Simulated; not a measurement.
# Tl4K4O4, r2SCAN: a self-consistent calculation at fixed positions

Program: an electronic-structure code (development build), plane waves with its own PAW datasets. The cell is strained, with displaced atoms. It was generated, and needn't be a real material.

## Input

Lengths are in Å, energies in eV and positions fractional. Keys for the starting density, mixing and convergence are left out.

```yaml
crystal:
  lattice:
    - [-0.014246, 7.51956, 0.028223]
    - [6.637648, -1.892548, -0.002039]
    - [1.828733, 3.73278, -6.19929]
  atoms:
    - { symbol: Tl, position: [0.259718, 0.712314, 0.862419] }
    - { symbol: Tl, position: [0.725999, 0.679038, 0.885257] }
    - { symbol: Tl, position: [0.22941, 0.266013, 0.164984] }
    - { symbol: Tl, position: [0.759197, 0.302448, 0.112937] }
    - { symbol: K, position: [0.258662, 0.258126, 0.65647] }
    - { symbol: K, position: [0.755448, 0.257536, 0.656807] }
    - { symbol: K, position: [0.278615, 0.751507, 0.358762] }
    - { symbol: K, position: [0.780823, 0.751113, 0.315597] }
    - { symbol: O, position: [0.4517, 0.498707, 0.787183] }
    - { symbol: O, position: [0.009547, 0.498922, 0.716814] }
    - { symbol: O, position: [0.972071, 0.482732, 0.277765] }
    - { symbol: O, position: [0.509347, 0.515706, 0.233948] }
kpoints:
  mp_grid: { grid: [3, 3, 3], shift: [0.0, 0.5, 0.5] }
magnetization:
  spin_polarized: false
scf:
  occupations: { method: gaussian, width: 0.0932 }
  lower_state_search: "off"
hamiltonian:
  pseudopotentials: { kind: paw }
  xc: r2scan
basis:
  ecutwfc: 500
```

## Result

- Free energy: -54279.7938 eV per cell, -4523.3161 eV per atom (its zero depends on the PAW datasets)
- Energy extrapolated to zero smearing: -54279.7938 eV per cell
- Valence electrons: 112
- k-points at the start of the run: 14
- Spin: not polarised

Electrons near each atom are the smooth valence density's integral over a sphere (radii in Å: Tl 1.40, K 1.40, O 0.95). The spheres may overlap, only waves up to 11 Å⁻¹ are summed, and the values aren't ionic charges.

| Atom | Electrons |
|---|---|
| Tl 1 | 11.23 |
| Tl 2 | 11.29 |
| Tl 3 | 11.19 |
| Tl 4 | 11.22 |
| K 5 | 7.87 |
| K 6 | 7.91 |
| K 7 | 7.89 |
| K 8 | 7.86 |
| O 9 | 5.56 |
| O 10 | 5.54 |
| O 11 | 5.51 |
| O 12 | 5.58 |

Long-wave Fourier components of the smooth valence density, as the integral over the cell of the density times exp(-iG·r), in electrons:

| h k l | d, Å | Re | Im |
|---|---|---|---|
| 1 0 1 | 6.442 | -0.92 | 1.91 |
| 0 1 0 | 6.364 | -35.9 | -0.81 |
| 0 0 1 | 6.215 | 12.7 | -1.30 |
| 1 0 0 | 6.047 | 0.00 | -0.74 |
| 1 -1 0 | 5.549 | -0.22 | 1.20 |
| 0 1 1 | 5.249 | -12.2 | -0.67 |
| 1 -1 1 | 4.793 | 1.74 | -5.12 |
| 1 1 1 | 4.301 | -0.26 | -0.35 |
| 0 1 -1 | 3.926 | -1.73 | 3.32 |
| 1 1 0 | 3.737 | 0.63 | -6.82 |
| 1 0 2 | 3.711 | 1.73 | 0.57 |
| 1 -1 -1 | 3.696 | 5.88 | 2.88 |
| 2 -1 1 | 3.607 | 0.70 | -2.36 |
| 2 0 1 | 3.604 | -8.68 | -4.39 |

This state isn't known to be the ground state.
